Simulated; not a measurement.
# LuZn3, r2SCAN: a self-consistent calculation at fixed positions

Program: an electronic-structure code (development build), plane waves with its own PAW datasets. The cell is a known structure type with other elements put in, then strained and with its atoms displaced. It was generated, and needn't be a real material.

## Input

Lengths are in Å, energies in eV and positions fractional. Keys for the starting density, mixing and convergence are left out.

```yaml
crystal:
  lattice:
    - [4.09895, -0.000295, -0.000504]
    - [-0.000295, 4.098087, 0.000183]
    - [-0.000504, 0.000183, 4.099877]
  atoms:
    - { symbol: Lu, position: [0.969221, 0.998149, 0.00284] }
    - { symbol: Zn, position: [0.056924, 0.408321, 0.484101] }
    - { symbol: Zn, position: [0.526617, 0.013916, 0.455446] }
    - { symbol: Zn, position: [0.489961, 0.507261, 0.933077] }
kpoints:
  mp_grid: { grid: [5, 5, 5], shift: [0.0, 0.0, 0.0] }
magnetization:
  spin_polarized: false
scf:
  occupations: { method: fermi_dirac }
  lower_state_search: "off"
hamiltonian:
  pseudopotentials: { kind: paw }
  xc: r2scan
basis:
  ecutwfc: 500
```

## Result

- Free energy: -24720.9861 eV per cell, -6180.2465 eV per atom (its zero depends on the PAW datasets)
- Energy extrapolated to zero smearing: -24720.9501 eV per cell
- Valence electrons: 61
- k-points at the start of the run: 63
- Spin: not polarised

Electrons near each atom are the smooth valence density's integral over a sphere (radii in Å: Lu 1.40, Zn 1.40). The spheres may overlap, only waves up to 11 Å⁻¹ are summed, and the values aren't ionic charges.

| Atom | Electrons |
|---|---|
| Lu 1 | 23.03 |
| Zn 2 | 11.44 |
| Zn 3 | 11.42 |
| Zn 4 | 11.32 |

Long-wave Fourier components of the smooth valence density, as its integral over the cell times exp(-iG·r), in electrons:

| h k l | d, Å | Re | Im |
|---|---|---|---|
| 0 0 1 | 4.100 | 9.82 | -0.06 |
| 1 0 0 | 4.099 | 9.39 | 1.46 |
| 0 1 0 | 4.098 | 11.8 | -5.51 |
| 1 0 -1 | 2.899 | 8.67 | 6.46 |
| 0 1 1 | 2.898 | 7.38 | 0.46 |
| 1 0 1 | 2.898 | 9.42 | 2.12 |
| 1 -1 0 | 2.898 | 11.6 | 11.3 |
| 0 1 -1 | 2.898 | 9.01 | 11.0 |
| 1 1 0 | 2.898 | 8.60 | 3.82 |
| 1 -1 -1 | 2.367 | 31.6 | -8.12 |
| 1 1 -1 | 2.367 | 34.2 | -2.45 |
| 1 -1 1 | 2.366 | 32.5 | 2.10 |
| 1 1 1 | 2.366 | 34.9 | 8.23 |
| 0 0 2 | 2.050 | 29.1 | 9.13 |

This state isn't known to be the ground state.
